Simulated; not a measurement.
# Cu4La4Mg2, PBE: a self-consistent calculation at fixed positions

Program: an electronic-structure code (development build), plane waves with its own PAW datasets. The cell is disordered. It was generated, and needn't be a real material.

## Input

Lengths are in Å, energies in eV and positions fractional. Keys for the starting density, mixing and convergence are left out.

```yaml
crystal:
  lattice:
    - [7.116735, -0.640445, -0.839774]
    - [0.932703, 6.707487, -0.202292]
    - [-0.25721, -0.88393, 5.630734]
  atoms:
    - { symbol: Cu, position: [0.969769, 0.110815, 0.723822] }
    - { symbol: Cu, position: [0.519727, 0.21834, 0.56601] }
    - { symbol: Cu, position: [0.434713, 0.952593, 0.799463] }
    - { symbol: Cu, position: [0.750442, 0.735346, 0.636213] }
    - { symbol: La, position: [0.967357, 0.425014, 0.18418] }
    - { symbol: La, position: [0.753683, 0.984052, 0.217374] }
    - { symbol: La, position: [0.233516, 0.939789, 0.261] }
    - { symbol: La, position: [0.507434, 0.555546, 0.976336] }
    - { symbol: Mg, position: [0.121356, 0.745306, 0.728534] }
    - { symbol: Mg, position: [0.360966, 0.547797, 0.444189] }
kpoints:
  mp_grid: { grid: [3, 3, 3], shift: [0.0, 0.0, 0.0] }
magnetization:
  spin_polarized: false
scf:
  occupations: { method: fermi_dirac }
  lower_state_search: "off"
hamiltonian:
  pseudopotentials: { kind: paw }
  xc: pbe
basis:
  ecutwfc: 420
```

## Result

- Free energy: -55345.8795 eV per cell, -5534.5880 eV per atom (its zero depends on the PAW datasets)
- Energy extrapolated to zero smearing: -55345.7308 eV per cell
- Valence electrons: 140
- k-points at the start of the run: 14
- Spin: not polarised

Electrons near each atom are the smooth valence density's integral over a sphere (radii in Å: Cu 1.40, La 1.40, Mg 1.40). The spheres may overlap, only waves up to 11 Å⁻¹ are summed, and the values aren't ionic charges.

| Atom | Electrons |
|---|---|
| Cu 1 | 18.20 |
| Cu 2 | 18.36 |
| Cu 3 | 18.37 |
| Cu 4 | 18.20 |
| La 5 | 8.20 |
| La 6 | 8.26 |
| La 7 | 8.28 |
| La 8 | 8.31 |
| Mg 9 | 9.10 |
| Mg 10 | 9.14 |

Long-wave Fourier components of the smooth valence density, as its integral over the cell times exp(-iG·r), in electrons:

| h k l | d, Å | Re | Im |
|---|---|---|---|
| 1 0 0 | 7.115 | -15.0 | 5.29 |
| 0 1 0 | 6.651 | 24.6 | 9.04 |
| 0 0 1 | 5.548 | -22.4 | 38.2 |
| 1 1 0 | 4.920 | 0.37 | 0.57 |
| 1 -1 0 | 4.800 | 1.53 | -0.39 |
| 0 1 -1 | 4.707 | 7.86 | -17.2 |
| 1 0 -1 | 4.704 | 13.6 | -0.71 |
| 1 1 -1 | 4.196 | -3.48 | -18.6 |
| 1 0 1 | 4.107 | 2.36 | -10.6 |
| 0 1 1 | 3.921 | -5.69 | 27.1 |
| 1 -1 1 | 3.702 | -5.30 | 14.5 |
| 1 -1 -1 | 3.562 | -16.6 | 5.26 |
| 2 0 0 | 3.558 | 23.2 | 14.2 |
| 0 2 0 | 3.325 | -0.87 | -15.0 |

This state isn't known to be the ground state.
